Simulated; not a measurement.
# Cl12Sc4Cs4, PBEsol: a self-consistent calculation at fixed positions

Program: an electronic-structure code (development build), plane waves with its own PAW datasets. The cell is strained, with displaced atoms. It was generated, and needn't be a real material.

## Input

Lengths are in Å, energies in eV and positions fractional. Keys for the starting density, mixing and convergence are left out.

```yaml
crystal:
  lattice:
    - [7.581909, 0.162736, -0.110399]
    - [-3.650021, 6.332303, 0.284301]
    - [-0.181594, 0.435148, 12.216213]
  atoms:
    - { symbol: Cl, position: [0.148097, 0.830698, 0.123025] }
    - { symbol: Cl, position: [0.162028, 0.838696, 0.625089] }
    - { symbol: Cl, position: [0.316231, 0.151286, 0.378452] }
    - { symbol: Cl, position: [0.332904, 0.175388, 0.874944] }
    - { symbol: Cl, position: [0.166728, 0.327305, 0.125329] }
    - { symbol: Cl, position: [0.160578, 0.324198, 0.622645] }
    - { symbol: Cl, position: [0.832875, 0.150579, 0.372785] }
    - { symbol: Cl, position: [0.837108, 0.158683, 0.87524] }
    - { symbol: Cl, position: [0.680634, 0.845234, 0.124616] }
    - { symbol: Cl, position: [0.672542, 0.828408, 0.623316] }
    - { symbol: Cl, position: [0.833667, 0.673885, 0.371877] }
    - { symbol: Cl, position: [0.836439, 0.678796, 0.871815] }
    - { symbol: Sc, position: [0.997856, 0.996634, 0.99343] }
    - { symbol: Sc, position: [0.995279, 0.997222, 0.500665] }
    - { symbol: Sc, position: [0.995642, 0.98579, 0.245305] }
    - { symbol: Sc, position: [0.997491, 0.99683, 0.75773] }
    - { symbol: Cs, position: [0.344308, 0.674116, 0.370835] }
    - { symbol: Cs, position: [0.334101, 0.667313, 0.877642] }
    - { symbol: Cs, position: [0.66245, 0.326376, 0.127988] }
    - { symbol: Cs, position: [0.671562, 0.328509, 0.626558] }
kpoints:
  mp_grid: { grid: [3, 3, 2], shift: [0.5, 0.5, 0.0] }
magnetization:
  spin_polarized: false
scf:
  occupations: { method: fermi_dirac, width: 0.033 }
  lower_state_search: "off"
hamiltonian:
  pseudopotentials: { kind: paw }
  xc: pbesol
basis:
  ecutwfc: 420
```

## Result

- Free energy: -43558.0530 eV per cell, -2177.9027 eV per atom (its zero depends on the PAW datasets)
- Energy extrapolated to zero smearing: -43558.0311 eV per cell
- Valence electrons: 164
- k-points at the start of the run: 10
- Spin: not polarised

Electrons near each atom are the smooth valence density's integral over a sphere (radii in Å: Cl 1.28, Sc 1.40, Cs 1.40). The spheres may overlap, only waves up to 11 Å⁻¹ are summed, and the values aren't ionic charges.

| Atom | Electrons |
|---|---|
| Cl 1 | 6.25 |
| Cl 2 | 6.23 |
| Cl 3 | 6.22 |
| Cl 4 | 6.21 |
| Cl 5 | 6.22 |
| Cl 6 | 6.22 |
| Cl 7 | 6.24 |
| Cl 8 | 6.25 |
| Cl 9 | 6.23 |
| Cl 10 | 6.21 |
| Cl 11 | 6.24 |
| Cl 12 | 6.26 |
| Sc 13 | 9.73 |
| Sc 14 | 9.65 |
| Sc 15 | 9.69 |
| Sc 16 | 9.71 |
| Cs 17 | 6.67 |
| Cs 18 | 6.67 |
| Cs 19 | 6.67 |
| Cs 20 | 6.67 |

Long-wave Fourier components of the smooth valence density, as its integral over the cell times exp(-iG·r), in electrons:

| h k l | d, Å | Re | Im |
|---|---|---|---|
| 0 0 1 | 12.188 | 0.91 | 0.16 |
| 1 0 0 | 6.650 | 38.6 | 1.58 |
| 0 1 0 | 6.397 | 39.4 | 1.81 |
| 1 -1 0 | 6.392 | 39.4 | -0.08 |
| 0 0 2 | 6.094 | -0.39 | 0.99 |
| 1 0 1 | 5.861 | 1.16 | 0.19 |
| 0 1 1 | 5.840 | 1.14 | -0.55 |
| 1 0 -1 | 5.814 | 0.60 | -0.56 |
| 1 -1 -1 | 5.813 | 0.98 | -0.45 |
| 1 -1 1 | 5.520 | 0.50 | 0.36 |
| 0 1 -1 | 5.503 | -0.94 | 0.07 |
| 0 1 2 | 4.581 | -1.27 | 0.82 |
| 1 -1 -2 | 4.556 | 1.96 | -0.68 |
| 1 0 2 | 4.515 | 1.20 | -1.07 |

This state isn't known to be the ground state.
